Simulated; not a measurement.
# As6V8, PBE: a self-consistent calculation at fixed positions

Program: an electronic-structure code (development build), plane waves with its own PAW datasets. The cell matches entry 1527137 of the Crystallography Open Database, at 0.976 times its volume per atom.

## Input

Lengths are in Å, energies in eV and positions fractional. Keys for the starting density, mixing and convergence are left out.

```yaml
crystal:
  lattice:
    - [0.0, 3.36511, 0.0]
    - [6.806543, -1.682555, 0.0]
    - [1.671556, 0.0, -9.00047]
  atoms:
    - { symbol: As, position: [0.06945, 0.1389, 0.73377] }
    - { symbol: As, position: [0.93055, 0.8611, 0.26623] }
    - { symbol: V, position: [0.0, 0.0, 0.0] }
    - { symbol: As, position: [0.82122, 0.64244, 0.65173] }
    - { symbol: As, position: [0.17878, 0.35756, 0.34827] }
    - { symbol: V, position: [0.0, 0.0, 0.5] }
    - { symbol: V, position: [0.4382, 0.8764, 0.72691] }
    - { symbol: V, position: [0.5618, 0.1236, 0.27309] }
    - { symbol: V, position: [0.22512, 0.45024, 0.82253] }
    - { symbol: V, position: [0.77488, 0.54976, 0.17747] }
    - { symbol: As, position: [0.35916, 0.71832, 0.98957] }
    - { symbol: As, position: [0.64084, 0.28168, 0.01043] }
    - { symbol: V, position: [0.65796, 0.31592, 0.5556] }
    - { symbol: V, position: [0.34204, 0.68408, 0.4444] }
kpoints:
  mp_grid: { grid: [6, 3, 2], shift: [0.0, 0.5, 0.0] }
magnetization:
  spin_polarized: false
scf:
  occupations: { method: fermi_dirac }
  lower_state_search: "off"
hamiltonian:
  pseudopotentials: { kind: paw }
  xc: pbe
basis:
  ecutwfc: 420
```

## Result

- Free energy: -52442.7758 eV per cell, -3745.9126 eV per atom (its zero depends on the PAW datasets)
- Energy extrapolated to zero smearing: -52442.5697 eV per cell
- Valence electrons: 194
- k-points at the start of the run: 20
- Spin: not polarised

Electrons near each atom are the smooth valence density's integral over a sphere (radii in Å: As 1.40, V 1.40). The spheres may overlap, only waves up to 11 Å⁻¹ are summed, and the values aren't ionic charges.

| Atom | Electrons |
|---|---|
| As 1 | 14.68 |
| As 2 | 14.68 |
| V 3 | 12.35 |
| As 4 | 14.64 |
| As 5 | 14.64 |
| V 6 | 12.53 |
| V 7 | 12.53 |
| V 8 | 12.53 |
| V 9 | 12.42 |
| V 10 | 12.42 |
| As 11 | 14.39 |
| As 12 | 14.39 |
| V 13 | 12.39 |
| V 14 | 12.39 |

Long-wave Fourier components of the smooth valence density, as its integral over the cell times exp(-iG·r), in electrons:

| h k l | d, Å | Re | Im |
|---|---|---|---|
| 0 0 1 | 9.001 | -6.77 | 0.00 |
| 0 1 0 | 6.692 | 3.58 | 0.00 |
| 0 1 1 | 5.912 | -1.40 | 0.00 |
| 0 1 -1 | 4.955 | 0.03 | 0.00 |
| 0 0 2 | 4.500 | -3.73 | 0.00 |
| 0 1 2 | 4.097 | 5.04 | 0.00 |
| 0 1 -2 | 3.454 | -9.91 | 0.00 |
| 0 2 0 | 3.346 | -7.59 | 0.00 |
| 0 2 1 | 3.342 | 7.94 | 0.00 |
| 1 0 0 | 3.264 | 9.24 | 0.00 |
| 1 -1 0 | 3.264 | 9.24 | 0.00 |
| 1 0 1 | 3.113 | 3.55 | 0.00 |
| 1 -1 -1 | 3.113 | 3.55 | 0.00 |
| 1 0 -1 | 3.025 | -18.7 | 0.00 |

This state isn't known to be the ground state.
